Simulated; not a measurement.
# O3LaV, HSE06: a self-consistent calculation at fixed positions

Program: an electronic-structure code (development build), plane waves with its own PAW datasets. The cell matches entry 4124856 of the Crystallography Open Database, at 0.973 times its volume per atom.

## Input

Lengths are in Å, energies in eV and positions fractional. Keys for the starting density, mixing and convergence are left out.

```yaml
crystal:
  lattice:
    - [3.874871, 0.0, 0.0]
    - [0.0, 3.874871, 0.0]
    - [0.0, 0.0, 3.874871]
  atoms:
    - { symbol: O, position: [0.5, 0.5, 0.0] }
    - { symbol: O, position: [0.0, 0.5, 0.5] }
    - { symbol: O, position: [0.5, 0.0, 0.5] }
    - { symbol: La, position: [0.0, 0.0, 0.0] }
    - { symbol: V, position: [0.5, 0.5, 0.5], spin: 2.0 }
kpoints:
  mp_grid: { grid: [5, 5, 5], shift: [0, 0, 0] }
magnetization:
  spin_polarized: true
scf:
  occupations: { method: gaussian, width: 0.1248 }
hamiltonian:
  pseudopotentials: { kind: paw }
  xc: hse06
basis:
  ecutwfc: 420
```

## Result

- Free energy: -10875.1781 eV per cell, -2175.0356 eV per atom (its zero depends on the PAW datasets)
- Energy extrapolated to zero smearing: -10875.1781 eV per cell
- Valence electrons: 42
- k-points at the start of the run: 10
- Spin: collinear
- Total spin moment of the cell: about 2.0 μB

Electrons near each atom are the smooth valence density's integral over a sphere (radii in Å: O 0.95, La 1.40, V 1.40). The spheres may overlap, only waves up to 11 Å⁻¹ are summed, and the values aren't ionic charges. The spin moments are the program's own, from other spheres that don't overlap.

| Atom | Electrons | Spin moment, μB |
|---|---|---|
| O 1 | 5.81 | 0.02 |
| O 2 | 5.81 | 0.02 |
| O 3 | 5.81 | 0.02 |
| La 4 | 8.04 | 0.02 |
| V 5 | 13.48 | 1.45 |

Long-wave Fourier components of the smooth valence density, as the integral over the cell of the density times exp(-iG·r), in electrons:

| h k l | d, Å | Re | Im |
|---|---|---|---|
| 0 0 1 | 3.875 | -9.13 | 0.00 |
| 0 1 0 | 3.875 | -9.13 | 0.00 |
| 1 0 0 | 3.875 | -9.13 | 0.00 |
| 0 1 1 | 2.740 | 6.88 | 0.00 |
| 0 1 -1 | 2.740 | 6.77 | 0.00 |
| 1 0 1 | 2.740 | 6.77 | 0.00 |
| 1 0 -1 | 2.740 | 6.88 | 0.00 |
| 1 1 0 | 2.740 | 6.77 | 0.00 |
| 1 -1 0 | 2.740 | 6.88 | 0.00 |
| 1 1 1 | 2.237 | 6.23 | 0.00 |
| 1 1 -1 | 2.237 | 6.23 | 0.00 |
| 1 -1 1 | 2.237 | 6.23 | 0.00 |
| 1 -1 -1 | 2.237 | 6.14 | 0.00 |
| 0 0 2 | 1.937 | 15.4 | 0.00 |

This state isn't known to be the ground state. A hybrid can settle in a wrong state on a partly filled d or f shell, so these values are doubtful.
